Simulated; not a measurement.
# Zr3Br3Pt3, PBE: a self-consistent calculation at fixed positions

Program: an electronic-structure code (development build), plane waves with its own PAW datasets. The cell is a known structure type with other elements put in, then strained and with its atoms displaced. It was generated, and needn't be a real material.

## Input

Lengths are in Å, energies in eV and positions fractional. Keys for the starting density, mixing and convergence are left out.

```yaml
crystal:
  lattice:
    - [7.94242, -0.268239, -0.102082]
    - [-4.203512, 6.719556, 0.175521]
    - [-0.056576, 0.079663, 4.231562]
  atoms:
    - { symbol: Zr, position: [0.758501, 0.998592, 0.503865] }
    - { symbol: Zr, position: [0.243835, 0.241901, 0.498332] }
    - { symbol: Zr, position: [0.998092, 0.750674, 0.505295] }
    - { symbol: Br, position: [0.412181, 0.999537, 0.994313] }
    - { symbol: Br, position: [0.589237, 0.589126, 0.005732] }
    - { symbol: Br, position: [0.99497, 0.407986, 0.000641] }
    - { symbol: Pt, position: [0.99591, 0.991456, 0.997396] }
    - { symbol: Pt, position: [0.331773, 0.67457, 0.494166] }
    - { symbol: Pt, position: [0.663173, 0.333336, 0.509195] }
kpoints:
  mp_grid: { grid: [3, 3, 4], shift: [0.0, 0.0, 0.0] }
magnetization:
  spin_polarized: false
scf:
  occupations: { method: fermi_dirac }
  lower_state_search: "off"
hamiltonian:
  pseudopotentials: { kind: paw }
  xc: pbe
basis:
  ecutwfc: 420
```

## Result

- Free energy: -58470.8418 eV per cell, -6496.7602 eV per atom (its zero depends on the PAW datasets)
- Energy extrapolated to zero smearing: -58470.7037 eV per cell
- Valence electrons: 111
- k-points at the start of the run: 19
- Spin: not polarised

Electrons near each atom are the smooth valence density's integral over a sphere (radii in Å: Zr 1.40, Br 1.40, Pt 1.40). The spheres may overlap, only waves up to 11 Å⁻¹ are summed, and the values aren't ionic charges.

| Atom | Electrons |
|---|---|
| Zr 1 | 9.78 |
| Zr 2 | 9.81 |
| Zr 3 | 9.80 |
| Br 4 | 5.94 |
| Br 5 | 5.95 |
| Br 6 | 5.94 |
| Pt 7 | 17.06 |
| Pt 8 | 16.76 |
| Pt 9 | 16.78 |

Long-wave Fourier components of the smooth valence density, as its integral over the cell times exp(-iG·r), in electrons:

| h k l | d, Å | Re | Im |
|---|---|---|---|
| 1 -1 0 | 7.002 | 6.28 | -1.31 |
| 1 0 0 | 6.591 | 6.69 | 0.48 |
| 0 1 0 | 6.571 | 7.25 | 1.27 |
| 0 0 1 | 4.228 | -24.5 | 0.88 |
| 2 -1 0 | 3.963 | 28.0 | -4.81 |
| 1 -2 0 | 3.950 | 28.4 | 7.50 |
| 1 1 0 | 3.728 | 27.2 | 6.58 |
| 1 -1 -1 | 3.687 | 14.2 | 0.46 |
| 0 1 1 | 3.616 | 15.3 | 0.71 |
| 1 0 -1 | 3.562 | 15.9 | 0.30 |
| 1 -1 1 | 3.556 | 16.2 | 0.10 |
| 1 0 1 | 3.556 | 13.7 | 0.87 |
| 2 -2 0 | 3.501 | 0.97 | -1.18 |
| 0 1 -1 | 3.498 | 13.5 | -0.26 |

This state isn't known to be the ground state.
